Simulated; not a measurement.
# Zn6Au4, PBE with spin-orbit coupling: a self-consistent calculation at fixed positions

Program: an electronic-structure code (development build), plane waves with its own PAW datasets. The cell is a known structure type with other elements put in, then strained and with its atoms displaced. It was generated, and needn't be a real material.

## Input

Lengths are in Å, energies in eV and positions fractional. Keys for the starting density, mixing and convergence are left out.

```yaml
crystal:
  lattice:
    - [5.714524, 0.136475, -0.111945]
    - [0.136475, 5.463913, -0.071062]
    - [-0.111945, -0.071062, 5.590557]
  atoms:
    - { symbol: Zn, position: [0.042422, 0.526765, 0.528143] }
    - { symbol: Zn, position: [0.022686, 0.526911, 0.074883] }
    - { symbol: Zn, position: [0.532786, 0.955519, 0.509881] }
    - { symbol: Zn, position: [0.00966, 0.00573, 0.521504] }
    - { symbol: Zn, position: [0.504379, 0.046643, 0.953694] }
    - { symbol: Zn, position: [0.491423, 0.532059, 0.011411] }
    - { symbol: Au, position: [0.267846, 0.260801, 0.185141] }
    - { symbol: Au, position: [0.256578, 0.723537, 0.739826] }
    - { symbol: Au, position: [0.76288, 0.710422, 0.299678] }
    - { symbol: Au, position: [0.717608, 0.23684, 0.699061] }
kpoints:
  mp_grid: { grid: [3, 4, 3], shift: [0.0, 0.5, 0.5] }
magnetization:
  noncollinear: true
  spin_orbit: true
scf:
  occupations: { method: gaussian, width: 0.0479 }
hamiltonian:
  pseudopotentials: { kind: paw_fr }
  xc: pbe
basis:
  ecutwfc: 420
```

## Result

- Free energy: -72652.5085 eV per cell, -7265.2509 eV per atom (its zero depends on the PAW datasets)
- Energy extrapolated to zero smearing: -72652.5062 eV per cell
- Valence electrons: 148
- k-points at the start of the run: 18
- Spin: spinor wavefunctions, with every site's spin moment under 0.01 μB

Electrons near each atom are the smooth valence density's integral over a sphere (radii in Å: Zn 1.40, Au 1.40). The spheres may overlap, only waves up to 11 Å⁻¹ are summed, and the values aren't ionic charges.

| Atom | Electrons |
|---|---|
| Zn 1 | 12.60 |
| Zn 2 | 12.39 |
| Zn 3 | 12.26 |
| Zn 4 | 11.74 |
| Zn 5 | 12.06 |
| Zn 6 | 12.04 |
| Au 7 | 18.43 |
| Au 8 | 18.55 |
| Au 9 | 18.48 |
| Au 10 | 18.32 |

Long-wave Fourier components of the smooth valence density, as its integral over the cell times exp(-iG·r), in electrons:

| h k l | d, Å | Re | Im |
|---|---|---|---|
| 1 0 0 | 5.706 | -4.78 | -3.34 |
| 0 0 1 | 5.586 | -6.07 | 2.71 |
| 0 1 0 | 5.458 | -6.79 | 4.49 |
| 1 0 -1 | 4.071 | -20.9 | -6.97 |
| 1 1 0 | 4.042 | -17.8 | 13.1 |
| 0 1 -1 | 3.952 | -18.6 | -20.3 |
| 1 0 1 | 3.917 | -18.2 | -20.7 |
| 0 1 1 | 3.857 | -16.9 | 1.31 |
| 1 -1 0 | 3.853 | -18.1 | 0.85 |
| 1 1 -1 | 3.348 | 0.53 | -45.8 |
| 1 1 1 | 3.207 | -9.47 | 48.1 |
| 1 -1 -1 | 3.185 | 11.3 | 42.2 |
| 1 -1 1 | 3.158 | 1.06 | -49.0 |
| 2 0 0 | 2.853 | 3.59 | -9.46 |

This state isn't known to be the ground state.
